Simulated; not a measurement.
# Te4Ru4Lu4, PBE: a self-consistent calculation at fixed positions

Program: an electronic-structure code (development build), plane waves with its own PAW datasets. The cell is a known structure type with other elements put in, then strained and with its atoms displaced. It was generated, and needn't be a real material.

## Input

Lengths are in Å, energies in eV and positions fractional. Keys for the starting density, mixing and convergence are left out.

```yaml
crystal:
  lattice:
    - [6.993828, 0.0038, 0.115756]
    - [0.002378, 4.539584, 0.082825]
    - [0.128764, 0.147202, 8.156074]
  atoms:
    - { symbol: Te, position: [0.768616, 0.207056, 0.615948] }
    - { symbol: Te, position: [0.712389, 0.761455, 0.105029] }
    - { symbol: Te, position: [0.274403, 0.257721, 0.889957] }
    - { symbol: Te, position: [0.236006, 0.762236, 0.390233] }
    - { symbol: Ru, position: [0.158323, 0.263868, 0.564368] }
    - { symbol: Ru, position: [0.343335, 0.730148, 0.067323] }
    - { symbol: Ru, position: [0.654086, 0.248973, 0.935281] }
    - { symbol: Ru, position: [0.851931, 0.728437, 0.467994] }
    - { symbol: Lu, position: [0.488203, 0.256533, 0.313475] }
    - { symbol: Lu, position: [0.979809, 0.752953, 0.790898] }
    - { symbol: Lu, position: [0.006695, 0.221466, 0.180692] }
    - { symbol: Lu, position: [0.496339, 0.755399, 0.713597] }
kpoints:
  mp_grid: { grid: [3, 4, 3], shift: [0.0, 0.0, 0.5] }
magnetization:
  spin_polarized: false
scf:
  occupations: { method: fermi_dirac }
  lower_state_search: "off"
hamiltonian:
  pseudopotentials: { kind: paw }
  xc: pbe
basis:
  ecutwfc: 420
```

## Result

- Free energy: -110370.1260 eV per cell, -9197.5105 eV per atom (its zero depends on the PAW datasets)
- Energy extrapolated to zero smearing: -110369.9893 eV per cell
- Valence electrons: 228
- k-points at the start of the run: 19
- Spin: not polarised

Electrons near each atom are the smooth valence density's integral over a sphere (radii in Å: Te 1.40, Ru 1.40, Lu 1.40). The spheres may overlap, only waves up to 11 Å⁻¹ are summed, and the values aren't ionic charges.

| Atom | Electrons |
|---|---|
| Te 1 | 14.37 |
| Te 2 | 14.28 |
| Te 3 | 14.30 |
| Te 4 | 14.30 |
| Ru 5 | 15.11 |
| Ru 6 | 15.18 |
| Ru 7 | 15.19 |
| Ru 8 | 15.15 |
| Lu 9 | 22.89 |
| Lu 10 | 22.92 |
| Lu 11 | 22.82 |
| Lu 12 | 22.91 |

Long-wave Fourier components of the smooth valence density, as its integral over the cell times exp(-iG·r), in electrons:

| h k l | d, Å | Re | Im |
|---|---|---|---|
| 0 0 1 | 8.149 | 1.02 | 6.13 |
| 1 0 0 | 6.991 | -2.41 | -1.23 |
| 1 0 1 | 5.393 | -14.6 | 3.49 |
| 1 0 -1 | 5.223 | 1.19 | -0.95 |
| 0 1 0 | 4.537 | 4.09 | 0.60 |
| 0 0 2 | 4.074 | -17.4 | -4.31 |
| 0 1 1 | 4.027 | -28.1 | -1.46 |
| 0 1 -1 | 3.905 | 28.5 | -0.93 |
| 1 1 0 | 3.806 | -0.60 | 4.00 |
| 1 -1 0 | 3.806 | 7.67 | 4.51 |
| 1 0 2 | 3.571 | 19.6 | -10.1 |
| 1 1 1 | 3.514 | 0.31 | -12.6 |
| 2 0 0 | 3.496 | 17.6 | 6.12 |
| 1 0 -2 | 3.472 | -13.4 | 12.9 |

This state isn't known to be the ground state.
